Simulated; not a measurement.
# O3LaV, HSE06: a self-consistent calculation at fixed positions

Program: an electronic-structure code (development build), plane waves with its own PAW datasets. The cell is strained, with displaced atoms. It was generated, and needn't be a real material.

## Input

Lengths are in Å, energies in eV and positions fractional. Keys for the starting density, mixing and convergence are left out.

```yaml
crystal:
  lattice:
    - [3.988525, 0.011236, -0.032465]
    - [0.011236, 3.941253, -0.031561]
    - [-0.032465, -0.031561, 3.798324]
  atoms:
    - { symbol: O, position: [0.497715, 0.504904, 0.994599] }
    - { symbol: O, position: [0.997764, 0.518781, 0.507195] }
    - { symbol: O, position: [0.488469, 0.012752, 0.513965] }
    - { symbol: La, position: [0.931479, 0.987576, 0.969588] }
    - { symbol: V, position: [0.478505, 0.53752, 0.450773], spin: 2.0 }
kpoints:
  mp_grid: { grid: [5, 5, 5], shift: [0, 0, 0] }
magnetization:
  spin_polarized: true
scf:
  occupations: { method: fermi_dirac }
hamiltonian:
  pseudopotentials: { kind: paw }
  xc: hse06
basis:
  ecutwfc: 420
```

## Result

- Free energy: -10874.7078 eV per cell, -2174.9416 eV per atom (its zero depends on the PAW datasets)
- Energy extrapolated to zero smearing: -10874.7078 eV per cell
- Valence electrons: 42
- k-points at the start of the run: 63
- Spin: collinear
- Total spin moment of the cell: about 2.0 μB

Electrons near each atom are the smooth valence density's integral over a sphere (radii in Å: O 0.95, La 1.40, V 1.40). The spheres may overlap, only waves up to 11 Å⁻¹ are summed, and the values aren't ionic charges. The spin moments are the program's own, from other spheres that don't overlap.

| Atom | Electrons | Spin moment, μB |
|---|---|---|
| O 1 | 5.86 | 0.01 |
| O 2 | 5.77 | 0.03 |
| O 3 | 5.79 | 0.02 |
| La 4 | 8.08 | 0.02 |
| V 5 | 13.57 | 1.30 |

Long-wave Fourier components of the smooth valence density, as its integral over the cell times exp(-iG·r), in electrons:

| h k l | d, Å | Re | Im |
|---|---|---|---|
| 1 0 0 | 3.988 | -9.52 | 0.79 |
| 0 1 0 | 3.941 | -8.87 | 3.10 |
| 0 0 1 | 3.798 | -8.80 | -0.99 |
| 1 1 0 | 2.811 | 6.52 | 1.36 |
| 1 -1 0 | 2.796 | 6.42 | 3.06 |
| 1 0 -1 | 2.773 | 6.70 | -0.03 |
| 0 1 -1 | 2.757 | 5.73 | -4.53 |
| 1 0 1 | 2.728 | 5.41 | 5.16 |
| 0 1 1 | 2.713 | 6.62 | 1.47 |
| 1 1 -1 | 2.285 | 6.90 | 3.26 |
| 1 -1 -1 | 2.251 | 6.06 | 1.46 |
| 1 -1 1 | 2.251 | 7.40 | -2.25 |
| 1 1 1 | 2.235 | 5.81 | -0.85 |
| 2 0 0 | 1.994 | 15.4 | 3.13 |

This state isn't known to be the ground state. A hybrid can settle in a wrong state on a partly filled d or f shell, so these values are doubtful.
